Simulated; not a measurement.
# Cs2F2, CAM-B3LYP: a self-consistent calculation at fixed positions

Program: an electronic-structure code (development build), plane waves with its own PAW datasets. The cell is strained, with displaced atoms. It was generated, and needn't be a real material.

## Input

Lengths are in Å, energies in eV and positions fractional. Keys for the starting density, mixing and convergence are left out.

```yaml
crystal:
  lattice:
    - [-2.997792, 5.980989, 3.30183]
    - [2.944401, 0.145109, 2.958221]
    - [3.078012, 3.024855, 0.011498]
  atoms:
    - { symbol: Cs, position: [0.991517, 0.003748, 6.3e-05] }
    - { symbol: Cs, position: [0.492635, 0.495886, 0.994195] }
    - { symbol: F, position: [0.265497, 0.754336, 0.496666] }
    - { symbol: F, position: [0.767375, 0.271641, 0.500562] }
kpoints:
  mp_grid: { grid: [2, 3, 3], shift: [0, 0, 0] }
magnetization:
  spin_polarized: false
scf:
  occupations: { method: fermi_dirac }
hamiltonian:
  pseudopotentials: { kind: paw }
  xc: cam_b3lyp
basis:
  ecutwfc: 420
```

## Result

The hybrid ran on the mesh above. Its free energy and density were then corrected to a 3×5×5 mesh, by adding the change that a BLYP run showed between the two meshes.

- Free energy: -13016.3662 eV per cell, -3254.0915 eV per atom (its zero depends on the PAW datasets)
- Valence electrons: 32
- k-points at the start of the run: 10
- Spin: not polarised

Electrons near each atom are the smooth valence density's integral over a sphere (radii in Å: Cs 1.40, F 0.96). The spheres may overlap, only waves up to 11 Å⁻¹ are summed, and the values aren't ionic charges.

| Atom | Electrons |
|---|---|
| Cs 1 | 6.69 |
| Cs 2 | 6.69 |
| F 3 | 6.70 |
| F 4 | 6.70 |

Long-wave Fourier components of the smooth valence density, as the integral over the cell of the density times exp(-iG·r), in electrons:

| h k l | d, Å | Re | Im |
|---|---|---|---|
| 1 0 0 | 7.128 | 0.08 | 0.04 |
| 0 1 1 | 3.643 | 0.83 | -0.42 |
| 1 0 1 | 3.583 | -0.21 | -0.10 |
| 2 0 0 | 3.564 | -3.89 | 3.28 |
| 1 1 1 | 3.526 | -3.99 | 2.65 |
| 0 1 0 | 3.523 | -0.66 | -0.14 |
| 0 0 1 | 3.505 | -4.22 | 0.03 |
| 1 -1 0 | 3.304 | -4.59 | 0.60 |
| 1 1 0 | 3.031 | 17.3 | -1.77 |
| 1 -1 -1 | 3.020 | 17.4 | -0.16 |
| 2 0 1 | 2.966 | 16.8 | -1.52 |
| 1 0 -1 | 2.836 | 0.07 | 0.11 |
| 2 1 1 | 2.830 | -0.79 | 0.05 |
| 2 -1 0 | 2.653 | 0.42 | 0.09 |

This state isn't known to be the ground state.
